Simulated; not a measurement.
# Si4Sn4, a composed functional: a self-consistent calculation at fixed positions

Program: an electronic-structure code (development build), plane waves with its own PAW datasets. The cell is a known structure type with other elements put in, at an estimated volume. It was generated, and needn't be a real material.

## Input

Lengths are in Å, energies in eV and positions fractional. Keys for the starting density, mixing and convergence are left out.

```yaml
crystal:
  lattice:
    - [7.816691, 0.0, 0.0]
    - [0.0, 3.790598, 0.0]
    - [0.0, 0.0, 5.643034]
  atoms:
    - { symbol: Si, position: [0.028, 0.25, 0.611] }
    - { symbol: Si, position: [0.472, 0.75, 0.111] }
    - { symbol: Si, position: [0.528, 0.25, 0.889] }
    - { symbol: Si, position: [0.972, 0.75, 0.389] }
    - { symbol: Sn, position: [0.18, 0.25, 0.125] }
    - { symbol: Sn, position: [0.32, 0.75, 0.625] }
    - { symbol: Sn, position: [0.68, 0.25, 0.375] }
    - { symbol: Sn, position: [0.82, 0.75, 0.875] }
kpoints:
  mp_grid: { grid: [2, 3, 2], shift: [0, 0, 0] }
magnetization:
  spin_polarized: false
scf:
  occupations: { method: fermi_dirac }
hamiltonian:
  pseudopotentials: { kind: paw }
  xc: { preset: r2scan0, exx: 0.38 }
basis:
  ecutwfc: 500
```

## Result

The hybrid ran on the mesh above. Its free energy and density were then corrected to a 3×5×3 mesh, by adding the change that an r2SCAN run showed between the two meshes.

- Free energy: -26703.5305 eV per cell, -3337.9413 eV per atom (its zero depends on the PAW datasets)
- Valence electrons: 72
- k-points at the start of the run: 8
- Spin: not polarised

Electrons near each atom are the smooth valence density's integral over a sphere (radii in Å: Si 1.40, Sn 1.40). The spheres may overlap, only waves up to 11 Å⁻¹ are summed, and the values aren't ionic charges.

| Atom | Electrons |
|---|---|
| Si 1 | 3.46 |
| Si 2 | 3.46 |
| Si 3 | 3.46 |
| Si 4 | 3.46 |
| Sn 5 | 12.16 |
| Sn 6 | 12.16 |
| Sn 7 | 12.16 |
| Sn 8 | 12.16 |

Long-wave Fourier components of the smooth valence density, as its integral over the cell times exp(-iG·r), in electrons:

| h k l | d, Å | Re | Im |
|---|---|---|---|
| 1 0 1 | 4.575 | 6.00 | 0.00 |
| 1 0 -1 | 4.575 | 6.00 | 0.00 |
| 2 0 0 | 3.908 | -18.1 | 0.00 |
| 2 0 1 | 3.213 | -17.7 | 0.00 |
| 2 0 -1 | 3.213 | 17.7 | 0.00 |
| 0 1 1 | 3.147 | -20.7 | 0.00 |
| 0 1 -1 | 3.147 | 20.7 | 0.00 |
| 1 1 1 | 2.919 | -19.8 | 0.00 |
| 1 1 -1 | 2.919 | -19.8 | 0.00 |
| 1 -1 1 | 2.919 | 19.8 | 0.00 |
| 1 -1 -1 | 2.919 | 19.8 | 0.00 |
| 0 0 2 | 2.821 | 0.53 | 0.00 |
| 2 1 0 | 2.721 | -23.9 | 0.00 |
| 2 -1 0 | 2.721 | 23.9 | 0.00 |

This state isn't known to be the ground state.
